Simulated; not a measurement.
# Ti2C2N6, r2SCAN: a self-consistent calculation at fixed positions

Program: an electronic-structure code (development build), plane waves with its own PAW datasets. The cell is a known structure type with other elements put in, at an estimated volume. It was generated, and needn't be a real material.

## Input

Lengths are in Å, energies in eV and positions fractional. Keys for the starting density, mixing and convergence are left out.

```yaml
crystal:
  lattice:
    - [4.60112533, 0.0, 0.0]
    - [-2.30056316, 3.98469154, 0.0]
    - [-2.30056316, 1.32822755, 4.96733818]
  atoms:
    - { symbol: Ti, position: [0.0, 0.0, 0.0] }
    - { symbol: Ti, position: [0.5, 0.5, 0.5] }
    - { symbol: C, position: [0.25, 0.75, 0.75] }
    - { symbol: C, position: [0.75, 0.25, 0.25] }
    - { symbol: "N", position: [0.52748, 0.75, 0.75] }
    - { symbol: "N", position: [0.25, 0.02748, 0.75] }
    - { symbol: "N", position: [0.97252, 0.47252, 0.75] }
    - { symbol: "N", position: [0.47252, 0.25, 0.25] }
    - { symbol: "N", position: [0.75, 0.97252, 0.25] }
    - { symbol: "N", position: [0.02748, 0.52748, 0.25] }
kpoints:
  mp_grid: { grid: [5, 5, 4], shift: [0.0, 0.0, 0.0] }
magnetization:
  spin_polarized: false
scf:
  occupations: { method: fermi_dirac }
  lower_state_search: "off"
hamiltonian:
  pseudopotentials: { kind: paw }
  xc: r2scan
basis:
  ecutwfc: 500
```

## Result

- Free energy: -7823.1914 eV per cell, -782.3191 eV per atom (its zero depends on the PAW datasets)
- Energy extrapolated to zero smearing: -7823.1209 eV per cell
- Valence electrons: 62
- k-points at the start of the run: 33
- Spin: not polarised

Electrons near each atom are the smooth valence density's integral over a sphere (radii in Å: Ti 1.40, C 1.06, N 1.02). The spheres may overlap, only waves up to 11 Å⁻¹ are summed, and the values aren't ionic charges.

| Atom | Electrons |
|---|---|
| Ti 1 | 11.28 |
| Ti 2 | 11.28 |
| C 3 | 5.91 |
| C 4 | 5.91 |
| N 5 | 5.35 |
| N 6 | 5.35 |
| N 7 | 5.35 |
| N 8 | 5.35 |
| N 9 | 5.35 |
| N 10 | 5.35 |

Long-wave Fourier components of the smooth valence density, as its integral over the cell times exp(-iG·r), in electrons:

| h k l | d, Å | Re | Im |
|---|---|---|---|
| 0 1 1 | 3.514 | 6.10 | 0.00 |
| 1 -1 0 | 3.514 | 6.10 | 0.00 |
| 1 0 -1 | 3.514 | 6.10 | 0.00 |
| 0 1 -1 | 2.721 | 21.0 | 0.00 |
| 1 0 1 | 2.721 | 21.0 | 0.00 |
| 1 -1 -2 | 2.721 | 21.0 | 0.00 |
| 0 0 2 | 2.484 | -8.61 | 0.00 |
| 1 1 0 | 2.301 | 7.56 | 0.00 |
| 1 -2 -1 | 2.301 | 7.56 | 0.00 |
| 2 -1 -1 | 2.301 | 7.56 | 0.00 |
| 1 1 -1 | 2.087 | -10.7 | 0.00 |
| 1 -2 0 | 2.087 | 10.7 | 0.00 |
| 1 -2 -2 | 2.087 | -10.7 | 0.00 |
| 1 1 1 | 2.087 | 10.7 | 0.00 |

This state isn't known to be the ground state.
